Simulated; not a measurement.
# Dy2As2, PBE: a self-consistent calculation at fixed positions

Program: an electronic-structure code (development build), plane waves with its own PAW datasets. The cell matches entry 9008623 of the Crystallography Open Database, at 1.028 times its volume per atom.

## Input

Lengths are in Å, energies in eV and positions fractional. Keys for the starting density, mixing and convergence are left out.

```yaml
crystal:
  lattice:
    - [0.0, 2.91688551, 2.91688551]
    - [5.83377102, 0.0, 5.83377102]
    - [2.91688551, 2.91688551, 0.0]
  atoms:
    - { symbol: Dy, position: [0.0, 0.0, 0.0], spin: 5.0 }
    - { symbol: Dy, position: [0.0, 0.5, 0.0], spin: -5.0 }
    - { symbol: As, position: [0.5, 0.25, 0.5], spin: 0.0 }
    - { symbol: As, position: [0.5, 0.75, 0.5], spin: 0.0 }
kpoints:
  mp_grid: { grid: [5, 3, 5], shift: [0.5, 0.0, 0.5] }
magnetization:
  spin_polarized: true
scf:
  occupations: { method: fermi_dirac }
hamiltonian:
  pseudopotentials: { kind: paw }
  xc: pbe
basis:
  ecutwfc: 420
```

## Result

- Free energy: -30928.7740 eV per cell, -7732.1935 eV per atom (its zero depends on the PAW datasets)
- Energy extrapolated to zero smearing: -30928.6145 eV per cell
- Valence electrons: 70
- k-points at the start of the run: 24
- Spin: collinear
- Total spin moment of the cell: about 0.0 μB

Electrons near each atom are the smooth valence density's integral over a sphere (radii in Å: Dy 1.40, As 1.40). The spheres may overlap, only waves up to 11 Å⁻¹ are summed, and the values aren't ionic charges. The spin moments are the program's own, from other spheres that don't overlap.

| Atom | Electrons | Spin moment, μB |
|---|---|---|
| Dy 1 | 17.78 | 4.76 |
| Dy 2 | 17.78 | -4.76 |
| As 3 | 14.24 | 0.00 |
| As 4 | 14.24 | 0.00 |

Long-wave Fourier components of the smooth valence density, as its integral over the cell times exp(-iG·r), in electrons:

| h k l | d, Å | Re | Im |
|---|---|---|---|
| 0 0 1 | 3.368 | 5.30 | 0.00 |
| 0 2 0 | 3.368 | 5.30 | 0.00 |
| 1 0 0 | 3.368 | 5.30 | 0.00 |
| 1 2 1 | 3.368 | 5.34 | 0.00 |
| 0 2 1 | 2.917 | 44.4 | 0.00 |
| 1 0 1 | 2.917 | 44.4 | 0.00 |
| 1 2 0 | 2.917 | 44.4 | 0.00 |
| 0 2 -1 | 2.062 | 32.5 | 0.00 |
| 1 0 -1 | 2.062 | 32.5 | 0.00 |
| 1 2 2 | 2.062 | 32.5 | 0.00 |
| 1 -2 0 | 2.062 | 32.5 | 0.00 |
| 1 4 1 | 2.062 | 32.5 | 0.00 |
| 2 2 1 | 2.062 | 32.5 | 0.00 |
| 0 2 2 | 1.759 | 2.15 | 0.00 |

This state isn't known to be the ground state. An open f shell has many self-consistent states, and a run often ends in a higher one.
